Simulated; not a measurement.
# RbGdS2, a composed functional: a self-consistent calculation at fixed positions

Program: an electronic-structure code (development build), plane waves with its own PAW datasets. The cell matches entry 4004090 of the Crystallography Open Database, at 1.044 times its volume per atom.

## Input

Lengths are in Å, energies in eV and positions fractional. Keys for the starting density, mixing and convergence are left out.

```yaml
crystal:
  lattice:
    - [4.156704, 0.0, 0.0]
    - [-2.078352, 3.599823, 0.0]
    - [-2.078352, 1.199944, 7.735252]
  atoms:
    - { symbol: Rb, position: [0.0, 0.0, 0.0] }
    - { symbol: Gd, position: [0.5, 0.5, 0.5], spin: 7.0 }
    - { symbol: S, position: [0.2324, 0.7676, 0.6972] }
    - { symbol: S, position: [0.7676, 0.2324, 0.3028] }
kpoints:
  mp_grid: { grid: [3, 3, 1], shift: [0, 0, 0] }
magnetization:
  spin_polarized: true
scf:
  occupations: { method: gaussian, width: 0.0154 }
hamiltonian:
  pseudopotentials: { kind: paw }
  xc:
    exchange: pbe
    correlation: pbe
    exx: { coeff: 0.323, omega: 0.223 }
basis:
  ecutwfc: 420
```

## Result

The hybrid ran on the mesh above. Its free energy and density were then corrected to a 5×5×3 mesh, by adding the change that a PBE run showed between the two meshes.

- Free energy: -14419.8347 eV per cell, -3604.9587 eV per atom (its zero depends on the PAW datasets)
- Valence electrons: 39
- k-points at the start of the run: 4
- Spin: collinear
- Total spin moment of the cell: about 7.0 μB

Electrons near each atom are the smooth valence density's integral over a sphere (radii in Å: Rb 1.40, Gd 1.40, S 1.32). The spheres may overlap, only waves up to 11 Å⁻¹ are summed, and the values aren't ionic charges. The spin moments are the program's own, from other spheres that don't overlap.

| Atom | Electrons | Spin moment, μB |
|---|---|---|
| Rb 1 | 7.48 | 0.00 |
| Gd 2 | 15.51 | 7.00 |
| S 3 | 5.39 | -0.03 |
| S 4 | 5.39 | -0.03 |

Long-wave Fourier components of the smooth valence density, as its integral over the cell times exp(-iG·r), in electrons:

| h k l | d, Å | Re | Im |
|---|---|---|---|
| 0 0 1 | 7.735 | -11.9 | 0.00 |
| 0 0 2 | 3.868 | 11.7 | 0.00 |
| 1 0 0 | 3.557 | -5.86 | 0.00 |
| 0 1 0 | 3.557 | -5.86 | 0.00 |
| 1 -1 -1 | 3.557 | -5.86 | 0.00 |
| 1 0 -1 | 3.438 | 9.85 | 0.00 |
| 1 -1 0 | 3.438 | 9.85 | 0.00 |
| 0 1 1 | 3.438 | 9.85 | 0.00 |
| 0 1 -1 | 3.059 | 19.9 | 0.00 |
| 1 0 1 | 3.059 | 19.9 | 0.00 |
| 1 -1 -2 | 3.059 | 19.9 | 0.00 |
| 0 1 2 | 2.845 | -3.44 | 0.00 |
| 1 0 -2 | 2.845 | -3.44 | 0.00 |
| 1 -1 1 | 2.845 | -3.44 | 0.00 |

This state isn't known to be the ground state.
